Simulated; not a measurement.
# Tm4As4I4, a composed functional: a self-consistent calculation at fixed positions

Program: an electronic-structure code (development build), plane waves with its own PAW datasets. The cell is a known structure type with other elements put in, at an estimated volume. It was generated, and needn't be a real material.

## Input

Lengths are in Å, energies in eV and positions fractional. Keys for the starting density, mixing and convergence are left out.

```yaml
crystal:
  lattice:
    - [8.045033, 0.0, 0.0]
    - [0.0, 4.283723, 0.0]
    - [0.0, 0.0, 10.574033]
  atoms:
    - { symbol: Tm, position: [0.22219, 0.25, 0.34357] }
    - { symbol: Tm, position: [0.27781, 0.75, 0.84357] }
    - { symbol: Tm, position: [0.72219, 0.25, 0.15643] }
    - { symbol: Tm, position: [0.77781, 0.75, 0.65643] }
    - { symbol: As, position: [0.08944, 0.25, 0.03845] }
    - { symbol: As, position: [0.41056, 0.75, 0.53845] }
    - { symbol: As, position: [0.58944, 0.25, 0.46155] }
    - { symbol: As, position: [0.91056, 0.75, 0.96155] }
    - { symbol: I, position: [0.09344, 0.25, 0.65021] }
    - { symbol: I, position: [0.40656, 0.75, 0.15021] }
    - { symbol: I, position: [0.59344, 0.25, 0.84979] }
    - { symbol: I, position: [0.90656, 0.75, 0.34979] }
kpoints:
  mp_grid: { grid: [3, 4, 2], shift: [0.5, 0.5, 0.5] }
magnetization:
  spin_polarized: false
scf:
  occupations: { method: fermi_dirac }
  lower_state_search: "off"
hamiltonian:
  pseudopotentials: { kind: paw }
  xc:
    exchange: { pbe: { weight: 1.0, kappa: 0.478, mu: 0.1293 } }
    correlation: { pbe: { weight: 1.0, beta: 0.0879 } }
basis:
  ecutwfc: 420
```

## Result

- Free energy: -99977.3223 eV per cell, -8331.4435 eV per atom (its zero depends on the PAW datasets)
- Energy extrapolated to zero smearing: -99976.5715 eV per cell
- Valence electrons: 220
- k-points at the start of the run: 4
- Spin: not polarised

Electrons near each atom are the smooth valence density's integral over a sphere (radii in Å: Tm 1.40, As 1.40, I 1.40). The spheres may overlap, only waves up to 11 Å⁻¹ are summed, and the values aren't ionic charges.

| Atom | Electrons |
|---|---|
| Tm 1 | 20.77 |
| Tm 2 | 20.77 |
| Tm 3 | 20.77 |
| Tm 4 | 20.77 |
| As 5 | 13.83 |
| As 6 | 13.83 |
| As 7 | 13.83 |
| As 8 | 13.83 |
| I 9 | 15.07 |
| I 10 | 15.07 |
| I 11 | 15.07 |
| I 12 | 15.07 |

Long-wave Fourier components of the smooth valence density, as its integral over the cell times exp(-iG·r), in electrons:

| h k l | d, Å | Re | Im |
|---|---|---|---|
| 1 0 1 | 6.403 | 7.62 | 0.00 |
| 1 0 -1 | 6.403 | 7.62 | 0.00 |
| 0 0 2 | 5.287 | -1.98 | 0.00 |
| 1 0 2 | 4.418 | 28.6 | 0.00 |
| 1 0 -2 | 4.418 | -28.6 | 0.00 |
| 2 0 0 | 4.022 | -28.5 | 0.00 |
| 0 1 1 | 3.970 | -31.3 | 0.00 |
| 0 1 -1 | 3.970 | 31.3 | 0.00 |
| 2 0 1 | 3.760 | 5.75 | 0.00 |
| 2 0 -1 | 3.760 | -5.75 | 0.00 |
| 1 1 1 | 3.560 | 29.4 | 0.00 |
| 1 1 -1 | 3.560 | 29.4 | 0.00 |
| 1 -1 1 | 3.560 | -29.4 | 0.00 |
| 1 -1 -1 | 3.560 | -29.4 | 0.00 |

This state isn't known to be the ground state.
